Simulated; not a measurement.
# SnErAu, r2SCAN: a self-consistent calculation at fixed positions

Program: an electronic-structure code (development build), plane waves with its own PAW datasets. The cell is a slab in vacuum. It was generated, and needn't be a real material.

## Input

Lengths are in Å, energies in eV and positions fractional. Keys for the starting density, mixing and convergence are left out.

```yaml
crystal:
  lattice:
    - [4.800931, 0.0, 0.0]
    - [-2.374975, 4.020841, 0.0]
    - [0.0, 0.0, 18.76494483]
  atoms:
    - { symbol: Sn, position: [0.084787, 0.971509, 0.45297229], spin: 0.0 }
    - { symbol: Er, position: [0.833869, 0.233214, 0.54702771], spin: 3.0 }
    - { symbol: Au, position: [0.443566, 0.568638, 0.49728296], spin: 0.0 }
kpoints:
  mp_grid: { grid: [4, 5, 1], shift: [0.5, 0.5, 0.0] }
magnetization:
  spin_polarized: true
scf:
  occupations: { method: fermi_dirac, width: 0.0176 }
hamiltonian:
  pseudopotentials: { kind: paw }
  xc: r2scan
efield:
  axis: 3
  dipole_correction: true
basis:
  ecutwfc: 500
```

## Result

- Free energy: -31301.0482 eV per cell, -10433.6827 eV per atom (its zero depends on the PAW datasets)
- Energy extrapolated to zero smearing: -31301.0458 eV per cell
- Valence electrons: 55
- k-points at the start of the run: 10
- Spin: collinear
- Total spin moment of the cell: about 2.8 μB

Electrons near each atom are the smooth valence density's integral over a sphere (radii in Å: Sn 1.40, Er 1.40, Au 1.40). The spheres may overlap, only waves up to 11 Å⁻¹ are summed, and the values aren't ionic charges. The spin moments are the program's own, from other spheres that don't overlap.

| Atom | Electrons | Spin moment, μB |
|---|---|---|
| Sn 1 | 12.32 | 0.00 |
| Er 2 | 19.89 | 2.75 |
| Au 3 | 18.03 | -0.01 |

Long-wave Fourier components of the smooth valence density, as its integral over the cell times exp(-iG·r), in electrons:

| h k l | d, Å | Re | Im |
|---|---|---|---|
| 0 0 1 | 18.765 | -52.7 | 1.91 |
| 0 0 2 | 9.383 | 46.2 | -3.60 |
| 0 0 3 | 6.255 | -37.0 | 4.88 |
| 0 0 4 | 4.691 | 26.5 | -5.64 |
| 1 0 0 | 4.134 | 3.58 | 4.33 |
| 1 -1 0 | 4.111 | 4.42 | 13.7 |
| 1 0 1 | 4.037 | -8.56 | -3.82 |
| 1 0 -1 | 4.037 | 2.86 | -4.05 |
| 0 1 0 | 4.021 | -1.46 | -8.80 |
| 1 -1 1 | 4.016 | -9.10 | -19.6 |
| 1 -1 -1 | 4.016 | -0.01 | -7.23 |
| 0 1 1 | 3.932 | 7.26 | 6.01 |
| 0 1 -1 | 3.932 | -3.41 | 10.3 |
| 1 0 2 | 3.783 | 11.4 | 2.52 |

This state isn't known to be the ground state. An open f shell has many self-consistent states, and a run often ends in a higher one.
